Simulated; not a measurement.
# V2F4, PBEsol: a self-consistent calculation at fixed positions

Program: an electronic-structure code (development build), plane waves with its own PAW datasets. The cell is a known structure type with other elements put in, at an estimated volume. It was generated, and needn't be a real material.

## Input

Lengths are in Å, energies in eV and positions fractional. Keys for the starting density, mixing and convergence are left out.

```yaml
crystal:
  lattice:
    - [4.7192802, 0.0, 0.0]
    - [0.0, 3.0362168, 0.0]
    - [-0.15104594, 0.0, 4.83317674]
  atoms:
    - { symbol: V, position: [0.0, 0.0, 0.0], spin: 2, spin_axis: [1.0, 0.0, 0.0] }
    - { symbol: F, position: [0.761, 0.5, 0.206] }
    - { symbol: F, position: [0.239, 0.5, 0.794] }
    - { symbol: F, position: [0.726, 0.0, 0.704] }
    - { symbol: F, position: [0.274, 0.0, 0.296] }
    - { symbol: V, position: [0.5, 0.5, 0.5], spin: 2, spin_axis: [1.0, 0.0, 0.0] }
kpoints:
  mp_grid: { grid: [4, 6, 4], shift: [0.5, 0.5, 0.5] }
magnetization:
  noncollinear: true
  spin_orbit: false
scf:
  occupations: { method: fermi_dirac }
hamiltonian:
  pseudopotentials: { kind: paw }
  xc: pbesol
basis:
  ecutwfc: 420
```

## Result

- Free energy: -8974.7357 eV per cell, -1495.7893 eV per atom (its zero depends on the PAW datasets)
- Energy extrapolated to zero smearing: -8974.7261 eV per cell
- Valence electrons: 54
- k-points at the start of the run: 24
- Spin: spinor wavefunctions
- Total spin moment of the cell: about (6.0, 0.0, 0.0) μB

Electrons near each atom are the smooth valence density's integral over a sphere (radii in Å: V 1.40, F 0.96). The spheres may overlap, only waves up to 11 Å⁻¹ are summed, and the values aren't ionic charges. The spin moments are the program's own, under a smooth weight round each atom that overlaps its neighbours', so an atom can show some of a neighbour's spin and they needn't add up to the total.

| Atom | Electrons | Spin moment (x, y, z), μB |
|---|---|---|
| V 1 | 12.59 | 2.44, 0.00, 0.00 |
| F 2 | 6.75 | 0.36, 0.00, 0.00 |
| F 3 | 6.75 | 0.36, 0.00, 0.00 |
| F 4 | 6.78 | 0.41, 0.00, 0.00 |
| F 5 | 6.78 | 0.41, 0.00, 0.00 |
| V 6 | 12.72 | 2.41, 0.00, 0.00 |

Long-wave Fourier components of the smooth valence density, as its integral over the cell times exp(-iG·r), in electrons:

| h k l | d, Å | Re | Im |
|---|---|---|---|
| 0 0 1 | 4.833 | -0.15 | 0.00 |
| 1 0 0 | 4.717 | -1.04 | 0.00 |
| 1 0 -1 | 3.430 | 18.7 | 0.00 |
| 1 0 1 | 3.324 | 18.7 | 0.00 |
| 0 1 0 | 3.036 | -0.02 | 0.00 |
| 0 1 1 | 2.571 | 9.46 | 0.00 |
| 0 1 -1 | 2.571 | 9.46 | 0.00 |
| 1 1 0 | 2.553 | 12.8 | 0.00 |
| 1 -1 0 | 2.553 | 12.8 | 0.00 |
| 0 0 2 | 2.417 | -1.76 | 0.00 |
| 2 0 0 | 2.358 | -4.13 | 0.00 |
| 1 1 -1 | 2.273 | 17.5 | 0.00 |
| 1 -1 -1 | 2.273 | 17.5 | 0.00 |
| 1 1 1 | 2.242 | -16.8 | 0.00 |

This state isn't known to be the ground state.
